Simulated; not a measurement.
# YP2Ni2, a composed functional: a self-consistent calculation at fixed positions

Program: an electronic-structure code (development build), plane waves with its own PAW datasets. The cell is a known structure type with other elements put in, at an estimated volume. It was generated, and needn't be a real material.

## Input

Lengths are in Å, energies in eV and positions fractional. Keys for the starting density, mixing and convergence are left out.

```yaml
crystal:
  lattice:
    - [0.0, 3.89392, 0.0]
    - [3.89392, 0.0, 0.0]
    - [1.94696, 1.94696, -4.736233]
  atoms:
    - { symbol: "Y", position: [0.0, 0.0, 0.0] }
    - { symbol: P, position: [0.375, 0.375, 0.25] }
    - { symbol: P, position: [0.625, 0.625, 0.75] }
    - { symbol: Ni, position: [0.75, 0.25, 0.5] }
    - { symbol: Ni, position: [0.25, 0.75, 0.5] }
kpoints:
  mp_grid: { grid: [3, 3, 2], shift: [0, 0, 0] }
magnetization:
  spin_polarized: false
scf:
  occupations: { method: fermi_dirac }
hamiltonian:
  pseudopotentials: { kind: paw }
  xc: { exchange: pbesol, correlation: pbesol, exx: { coeff: 0.337 } }
basis:
  ecutwfc: 420
```

## Result

The hybrid ran on the mesh above. Its free energy and density were then corrected to a 5×5×4 mesh, by adding the change that a PBEsol run showed between the two meshes.

- Free energy: -16950.0936 eV per cell, -3390.0187 eV per atom (its zero depends on the PAW datasets)
- Valence electrons: 57
- k-points at the start of the run: 8
- Spin: not polarised

Electrons near each atom are the smooth valence density's integral over a sphere (radii in Å: Y 1.40, P 1.39, Ni 1.38). The spheres may overlap, only waves up to 11 Å⁻¹ are summed, and the values aren't ionic charges.

| Atom | Electrons |
|---|---|
| Y 1 | 8.87 |
| P 2 | 4.92 |
| P 3 | 4.92 |
| Ni 4 | 18.25 |
| Ni 5 | 18.25 |

Long-wave Fourier components of the smooth valence density, as its integral over the cell times exp(-iG·r), in electrons:

| h k l | d, Å | Re | Im |
|---|---|---|---|
| 0 0 1 | 4.736 | -24.2 | 0.00 |
| 0 1 0 | 3.602 | 2.87 | 0.00 |
| 0 1 1 | 3.602 | 2.87 | 0.00 |
| 1 0 0 | 3.602 | 2.87 | 0.00 |
| 1 0 1 | 3.602 | 2.87 | 0.00 |
| 1 1 1 | 2.753 | -18.9 | 0.00 |
| 1 -1 0 | 2.753 | -18.9 | 0.00 |
| 0 1 2 | 2.453 | 5.37 | 0.00 |
| 0 1 -1 | 2.453 | 5.37 | 0.00 |
| 1 0 2 | 2.453 | 5.37 | 0.00 |
| 1 0 -1 | 2.453 | 5.37 | 0.00 |
| 1 1 0 | 2.380 | 27.9 | 0.00 |
| 1 1 2 | 2.380 | 27.9 | 0.00 |
| 1 -1 1 | 2.380 | 27.9 | 0.00 |

This state isn't known to be the ground state.
